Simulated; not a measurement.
# Br8Pa2, a composed functional: a self-consistent calculation at fixed positions

Program: an electronic-structure code (development build), plane waves with its own PAW datasets. The cell matches entry 1527192 of the Crystallography Open Database, at 1.050 times its volume per atom.

## Input

Lengths are in Å, energies in eV and positions fractional. Keys for the starting density, mixing and convergence are left out.

```yaml
crystal:
  lattice:
    - [-4.48394426, 4.48394426, 4.04337539]
    - [4.48394426, -4.48394426, 4.04337539]
    - [4.48394426, 4.48394426, -4.04337539]
  atoms:
    - { symbol: Br, position: [0.361, 0.804, 0.557] }
    - { symbol: Br, position: [0.804, 0.747, 0.443] }
    - { symbol: Br, position: [0.747, 0.804, 0.943] }
    - { symbol: Br, position: [0.804, 0.361, 0.057] }
    - { symbol: Br, position: [0.639, 0.196, 0.443] }
    - { symbol: Br, position: [0.196, 0.639, 0.943] }
    - { symbol: Br, position: [0.253, 0.196, 0.057] }
    - { symbol: Br, position: [0.196, 0.253, 0.557] }
    - { symbol: Pa, position: [0.125, 0.875, 0.25] }
    - { symbol: Pa, position: [0.875, 0.125, 0.75] }
kpoints:
  mp_grid: { grid: [3, 3, 3], shift: [0.5, 0.5, 0.5] }
magnetization:
  spin_polarized: false
scf:
  occupations: { method: fermi_dirac }
  lower_state_search: "off"
hamiltonian:
  pseudopotentials: { kind: paw }
  xc: { exchange: slater, correlation: lyp }
basis:
  ecutwfc: 420
```

## Result

- Free energy: -47549.6148 eV per cell, -4754.9615 eV per atom (its zero depends on the PAW datasets)
- Energy extrapolated to zero smearing: -47549.3087 eV per cell
- Valence electrons: 82
- k-points at the start of the run: 6
- Spin: not polarised

Electrons near each atom are the smooth valence density's integral over a sphere (radii in Å: Br 1.40, Pa 1.40). The spheres may overlap, only waves up to 11 Å⁻¹ are summed, and the values aren't ionic charges.

| Atom | Electrons |
|---|---|
| Br 1 | 6.05 |
| Br 2 | 6.05 |
| Br 3 | 6.05 |
| Br 4 | 6.05 |
| Br 5 | 6.05 |
| Br 6 | 6.05 |
| Br 7 | 6.05 |
| Br 8 | 6.05 |
| Pa 9 | 9.60 |
| Pa 10 | 9.60 |

Long-wave Fourier components of the smooth valence density, as its integral over the cell times exp(-iG·r), in electrons:

| h k l | d, Å | Re | Im |
|---|---|---|---|
| 0 1 0 | 6.006 | 13.6 | 0.00 |
| 0 1 -1 | 6.006 | -13.6 | 0.00 |
| 1 0 0 | 6.006 | 13.6 | 0.00 |
| 1 0 -1 | 6.006 | 13.6 | 0.00 |
| 1 -1 1 | 4.484 | -19.9 | 0.00 |
| 1 -1 -1 | 4.484 | 19.9 | 0.00 |
| 0 1 1 | 3.593 | -0.08 | 0.00 |
| 0 1 -2 | 3.593 | 0.08 | 0.00 |
| 1 0 1 | 3.593 | 0.08 | 0.00 |
| 1 0 -2 | 3.593 | 0.08 | 0.00 |
| 1 -2 0 | 3.593 | 0.08 | 0.00 |
| 1 -2 1 | 3.593 | 0.08 | 0.00 |
| 2 -1 0 | 3.593 | 0.08 | 0.00 |
| 2 -1 -1 | 3.593 | -0.08 | 0.00 |

This state isn't known to be the ground state.
